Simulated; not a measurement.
# ReIrO6Sr2, a composed functional: a self-consistent calculation at fixed positions

Program: an electronic-structure code (development build), plane waves with its own PAW datasets. The cell is a crystal's, with a point defect. It was generated, and needn't be a real material.

## Input

Lengths are in Å, energies in eV and positions fractional. Keys for the starting density, mixing and convergence are left out.

```yaml
crystal:
  lattice:
    - [-0.062126, 5.925219, 0.03925]
    - [5.452252, -0.062126, 0.006496]
    - [2.690426, 2.903525, -4.066485]
  atoms:
    - { symbol: Re, position: [0.49371, 0.50118, 0.001897] }
    - { symbol: Ir, position: [0.989905, 0.96694, 0.034497] }
    - { symbol: O, position: [0.24504, 0.293037, 0.966718] }
    - { symbol: O, position: [0.275622, 0.712883, 0.014999] }
    - { symbol: O, position: [0.756252, 0.714103, 0.987901] }
    - { symbol: O, position: [0.693788, 0.237072, 0.957899] }
    - { symbol: O, position: [0.255171, 0.261022, 0.474916] }
    - { symbol: O, position: [0.76452, 0.768073, 0.476396] }
    - { symbol: Sr, position: [0.759953, 0.25296, 0.501319] }
    - { symbol: Sr, position: [0.264856, 0.732819, 0.443239] }
kpoints:
  mp_grid: { grid: [2, 3, 3], shift: [0, 0, 0] }
magnetization:
  spin_polarized: false
scf:
  occupations: { method: fermi_dirac }
hamiltonian:
  pseudopotentials: { kind: paw }
  xc:
    exchange: pbe
    correlation: pbe
    exx: [{ coeff: 0.299, omega: 0.893 }, { coeff: 0.103 }]
total_charge: 2
basis:
  ecutwfc: 420
```

## Result

The hybrid ran on the mesh above. Its free energy and density were then corrected to a 4×4×5 mesh, by adding the change that a PBE run showed between the two meshes.

- Free energy: -33325.7728 eV per cell, -3332.5773 eV per atom (its zero depends on the PAW datasets)
- Valence electrons: 86
- k-points at the start of the run: 10
- Spin: not polarised

Electrons near each atom are the smooth valence density's integral over a sphere (radii in Å: Re 1.40, Ir 1.40, O 0.95, Sr 1.40). The spheres may overlap, only waves up to 11 Å⁻¹ are summed, and the values aren't ionic charges.

| Atom | Electrons |
|---|---|
| Re 1 | 14.53 |
| Ir 2 | 15.89 |
| O 3 | 5.67 |
| O 4 | 5.81 |
| O 5 | 5.70 |
| O 6 | 5.67 |
| O 7 | 5.65 |
| O 8 | 5.78 |
| Sr 9 | 7.96 |
| Sr 10 | 7.97 |

Long-wave Fourier components of the smooth valence density, as its integral over the cell times exp(-iG·r), in electrons:

| h k l | d, Å | Re | Im |
|---|---|---|---|
| 1 0 0 | 4.829 | -0.15 | 0.14 |
| 1 0 1 | 4.767 | -4.12 | -3.24 |
| 0 1 0 | 4.541 | -2.20 | 2.52 |
| 0 1 1 | 4.531 | 4.22 | 0.71 |
| 0 0 1 | 4.089 | 20.1 | -4.15 |
| 1 -1 0 | 4.056 | 20.4 | 1.32 |
| 1 1 1 | 3.968 | 19.3 | 1.19 |
| 2 0 1 | 2.962 | 20.0 | -3.04 |
| 1 -1 -1 | 2.890 | 16.3 | -0.07 |
| 1 -1 1 | 2.869 | 16.8 | -3.10 |
| 1 1 0 | 2.863 | 16.3 | 6.18 |
| 1 1 2 | 2.832 | 13.8 | 0.52 |
| 0 2 1 | 2.726 | 16.3 | -0.66 |
| 2 -1 0 | 2.509 | 9.47 | -1.21 |

This state isn't known to be the ground state.
